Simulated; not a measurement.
# Eu2Se2, a composed functional: a self-consistent calculation at fixed positions

Program: an electronic-structure code (development build), plane waves with its own PAW datasets. The cell is strained, with displaced atoms. It was generated, and needn't be a real material.

## Input

Lengths are in Å, energies in eV and positions fractional. Keys for the starting density, mixing and convergence are left out.

```yaml
crystal:
  lattice:
    - [-3.160707, -0.009081, 3.079095]
    - [3.286816, -0.03759, 3.205204]
    - [-0.028509, 6.422032, -0.046671]
  atoms:
    - { symbol: Eu, position: [0.000609, 0.01231, 0.999593], spin: 7.0 }
    - { symbol: Eu, position: [0.528138, 0.519789, 0.503291], spin: -7.0 }
    - { symbol: Se, position: [0.004147, 0.007985, 0.500906] }
    - { symbol: Se, position: [0.485207, 0.528828, 0.989424] }
kpoints:
  mp_grid: { grid: [2, 2, 2], shift: [0, 0, 0] }
magnetization:
  spin_polarized: true
scf:
  occupations: { method: gaussian, width: 0.0124 }
hamiltonian:
  pseudopotentials: { kind: paw }
  xc: { preset: r2scan0, exx: 0.375 }
basis:
  ecutwfc: 500
```

## Result

The hybrid ran on the mesh above. Its free energy and density were then corrected to a 4×4×3 mesh, by adding the change that an r2SCAN run showed between the two meshes.

- Free energy: -28517.7757 eV per cell, -7129.4439 eV per atom (its zero depends on the PAW datasets)
- Valence electrons: 66
- k-points at the start of the run: 8
- Spin: collinear
- Total spin moment of the cell: about 0.0 μB

Electrons near each atom are the smooth valence density's integral over a sphere (radii in Å: Eu 1.40, Se 1.40). The spheres may overlap, only waves up to 11 Å⁻¹ are summed, and the values aren't ionic charges. The spin moments are the program's own, from other spheres that don't overlap.

| Atom | Electrons | Spin moment, μB |
|---|---|---|
| Eu 1 | 14.80 | 6.96 |
| Eu 2 | 14.80 | -6.95 |
| Se 3 | 15.09 | 0.01 |
| Se 4 | 15.10 | -0.01 |

Long-wave Fourier components of the smooth valence density, as its integral over the cell times exp(-iG·r), in electrons:

| h k l | d, Å | Re | Im |
|---|---|---|---|
| 0 0 1 | 6.421 | -0.03 | 1.41 |
| 0 1 0 | 4.589 | 0.26 | 2.38 |
| 1 0 0 | 4.411 | 0.24 | 0.58 |
| 0 1 -1 | 3.763 | -1.62 | 1.51 |
| 0 1 1 | 3.705 | -1.97 | -0.40 |
| 1 0 -1 | 3.643 | -2.05 | -1.92 |
| 1 0 1 | 3.628 | -1.98 | -3.81 |
| 1 -1 0 | 3.222 | 43.4 | 3.60 |
| 0 0 2 | 3.211 | 43.6 | 1.01 |
| 1 1 0 | 3.140 | 42.4 | -5.71 |
| 1 -1 1 | 2.889 | -0.61 | 4.78 |
| 1 -1 -1 | 2.870 | -0.24 | 2.84 |
| 1 1 -1 | 2.837 | 0.23 | 0.93 |
| 1 1 1 | 2.805 | 0.48 | 2.82 |

This state isn't known to be the ground state.
